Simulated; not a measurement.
# AgYb, a composed functional: a self-consistent calculation at fixed positions

Program: an electronic-structure code (development build), plane waves with its own PAW datasets. The cell is a known structure type with other elements put in, then strained and with its atoms displaced. It was generated, and needn't be a real material.

## Input

Lengths are in Å, energies in eV and positions fractional. Keys for the starting density, mixing and convergence are left out.

```yaml
crystal:
  lattice:
    - [3.572363, 0.095373, -0.060963]
    - [0.095373, 3.554003, 0.004013]
    - [-0.060963, 0.004013, 3.581583]
  atoms:
    - { symbol: Ag, position: [0.484628, 0.52704, 0.500347] }
    - { symbol: Yb, position: [0.928114, 0.12929, 0.09326] }
kpoints:
  mp_grid: { grid: [3, 3, 3], shift: [0, 0, 0] }
magnetization:
  spin_polarized: false
scf:
  occupations: { method: cold, width: 0.0379 }
hamiltonian:
  pseudopotentials: { kind: paw }
  xc: { exchange: pbe, correlation: pbe, exx: { coeff: 0.136 } }
basis:
  ecutwfc: 420
```

## Result

The hybrid ran on the mesh above. Its free energy and density were then corrected to a 5×5×5 mesh, by adding the change that a PBE run showed between the two meshes.

- Free energy: -21384.9598 eV per cell, -10692.4799 eV per atom (its zero depends on the PAW datasets)
- Valence electrons: 43
- k-points at the start of the run: 14
- Spin: not polarised

Electrons near each atom are the smooth valence density's integral over a sphere (radii in Å: Ag 1.40, Yb 1.40). The spheres may overlap, only waves up to 11 Å⁻¹ are summed, and the values aren't ionic charges.

| Atom | Electrons |
|---|---|
| Ag 1 | 18.22 |
| Yb 2 | 22.23 |

Long-wave Fourier components of the smooth valence density, as its integral over the cell times exp(-iG·r), in electrons:

| h k l | d, Å | Re | Im |
|---|---|---|---|
| 0 0 1 | 3.580 | 0.91 | -10.0 |
| 1 0 0 | 3.567 | 2.18 | 6.53 |
| 0 1 0 | 3.550 | -1.50 | -10.7 |
| 1 1 0 | 2.587 | 25.2 | -6.11 |
| 1 0 -1 | 2.571 | 18.6 | 13.9 |
| 0 1 1 | 2.525 | 13.3 | -16.4 |
| 0 1 -1 | 2.516 | 25.0 | -5.11 |
| 1 0 1 | 2.485 | 25.1 | -0.94 |
| 1 -1 0 | 2.451 | 14.6 | 16.5 |
| 1 1 -1 | 2.119 | 3.53 | 3.50 |
| 1 1 1 | 2.075 | -1.37 | -9.50 |
| 1 -1 -1 | 2.048 | -11.6 | 9.64 |
| 1 -1 1 | 1.999 | 1.38 | 5.40 |
| 0 0 2 | 1.790 | 11.1 | -9.67 |

This state isn't known to be the ground state.
